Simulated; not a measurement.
# BiS, RPBE: a self-consistent calculation at fixed positions

Program: an electronic-structure code (development build), plane waves with its own PAW datasets. The cell is a known structure type with other elements put in, then strained and with its atoms displaced. It was generated, and needn't be a real material.

## Input

Lengths are in Å, energies in eV and positions fractional. Keys for the starting density, mixing and convergence are left out.

```yaml
crystal:
  lattice:
    - [4.006634, -0.024705, -0.028607]
    - [-0.024705, 3.783654, -0.064016]
    - [-0.028607, -0.064016, 4.06564]
  atoms:
    - { symbol: Bi, position: [0.979852, 0.998063, 0.935715] }
    - { symbol: S, position: [0.535284, 0.50644, 0.492544] }
kpoints:
  mp_grid: { grid: [5, 5, 5], shift: [0.5, 0.0, 0.0] }
magnetization:
  spin_polarized: false
scf:
  occupations: { method: cold, width: 0.0231 }
  lower_state_search: "off"
hamiltonian:
  pseudopotentials: { kind: paw }
  xc: rpbe
basis:
  ecutwfc: 420
```

## Result

- Free energy: -13317.0201 eV per cell, -6658.5100 eV per atom (its zero depends on the PAW datasets)
- Energy extrapolated to zero smearing: -13317.0200 eV per cell
- Valence electrons: 21
- k-points at the start of the run: 63
- Spin: not polarised

Electrons near each atom are the smooth valence density's integral over a sphere (radii in Å: Bi 1.40, S 1.32). The spheres may overlap, only waves up to 11 Å⁻¹ are summed, and the values aren't ionic charges.

| Atom | Electrons |
|---|---|
| Bi 1 | 12.48 |
| S 2 | 5.00 |

Long-wave Fourier components of the smooth valence density, as its integral over the cell times exp(-iG·r), in electrons:

| h k l | d, Å | Re | Im |
|---|---|---|---|
| 0 0 1 | 4.064 | 5.41 | 3.80 |
| 1 0 0 | 4.006 | 6.19 | 2.11 |
| 0 1 0 | 3.782 | 6.00 | 0.27 |
| 1 0 -1 | 2.874 | 9.45 | -2.66 |
| 1 0 1 | 2.832 | 8.60 | 3.28 |
| 0 1 -1 | 2.815 | 8.97 | -2.97 |
| 1 -1 0 | 2.768 | 9.24 | 0.41 |
| 1 1 0 | 2.732 | 9.03 | 0.41 |
| 0 1 1 | 2.724 | 8.52 | 2.84 |
| 1 1 -1 | 2.304 | 4.19 | -1.07 |
| 1 -1 1 | 2.303 | 3.60 | 2.95 |
| 1 -1 -1 | 2.273 | 4.08 | -1.30 |
| 1 1 1 | 2.233 | 3.46 | 2.99 |
| 0 0 2 | 2.032 | 3.95 | 3.36 |

This state isn't known to be the ground state.
